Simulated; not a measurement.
# Br6B2, PBE with spin-orbit coupling: a self-consistent calculation at fixed positions

Program: an electronic-structure code (development build), plane waves with its own PAW datasets. The cell matches entry 1511461 of the Crystallography Open Database, at 0.985 times its volume per atom.

## Input

Lengths are in Å, energies in eV and positions fractional. Keys for the starting density, mixing and convergence are left out.

```yaml
crystal:
  lattice:
    - [6.37277204, 0.0, 0.0]
    - [-3.18638602, 5.51898373, 0.0]
    - [0.0, 0.0, 6.82839639]
  atoms:
    - { symbol: Br, position: [0.3333, 0.0, 0.25] }
    - { symbol: Br, position: [0.3333, 0.3333, 0.75] }
    - { symbol: Br, position: [0.0, 0.3333, 0.25] }
    - { symbol: Br, position: [0.6667, 0.0, 0.75] }
    - { symbol: Br, position: [0.6667, 0.6667, 0.25] }
    - { symbol: Br, position: [0.0, 0.6667, 0.75] }
    - { symbol: B, position: [0.3333, 0.6667, 0.25] }
    - { symbol: B, position: [0.6666, 0.3333, 0.75] }
kpoints:
  mp_grid: { grid: [3, 3, 3], shift: [0.0, 0.0, 0.0] }
magnetization:
  noncollinear: true
  spin_orbit: true
scf:
  occupations: { method: fermi_dirac, width: 0.0218 }
hamiltonian:
  pseudopotentials: { kind: paw_fr }
  xc: pbe
basis:
  ecutwfc: 420
```

## Result

- Free energy: -17014.7152 eV per cell, -2126.8394 eV per atom (its zero depends on the PAW datasets)
- Energy extrapolated to zero smearing: -17014.7152 eV per cell
- Valence electrons: 48
- k-points at the start of the run: 10
- Spin: spinor wavefunctions, with every site's spin moment under 0.01 μB

Electrons near each atom are the smooth valence density's integral over a sphere (radii in Å: Br 1.40, B 1.15). The spheres may overlap, only waves up to 11 Å⁻¹ are summed, and the values aren't ionic charges.

| Atom | Electrons |
|---|---|
| Br 1 | 6.01 |
| Br 2 | 6.01 |
| Br 3 | 6.01 |
| Br 4 | 6.01 |
| Br 5 | 6.01 |
| Br 6 | 6.01 |
| B 7 | 2.38 |
| B 8 | 2.38 |

Long-wave Fourier components of the smooth valence density, as its integral over the cell times exp(-iG·r), in electrons:

| h k l | d, Å | Re | Im |
|---|---|---|---|
| 0 1 0 | 5.519 | -2.15 | 0.00 |
| 1 0 0 | 5.519 | -2.15 | 0.00 |
| 1 -1 0 | 5.519 | -2.15 | 0.00 |
| 0 1 1 | 4.292 | 3.16 | 0.00 |
| 0 1 -1 | 4.292 | -3.16 | 0.00 |
| 1 0 1 | 4.292 | -3.15 | 0.00 |
| 1 0 -1 | 4.292 | 3.15 | 0.00 |
| 1 -1 1 | 4.292 | 3.15 | 0.00 |
| 1 -1 -1 | 4.292 | -3.15 | 0.00 |
| 0 0 2 | 3.414 | -23.5 | 0.00 |
| 1 1 0 | 3.186 | -6.93 | 0.00 |
| 1 -2 0 | 3.186 | -6.93 | 0.00 |
| 2 -1 0 | 3.186 | -6.93 | 0.00 |
| 0 1 2 | 2.904 | 1.19 | 0.00 |

This state isn't known to be the ground state.
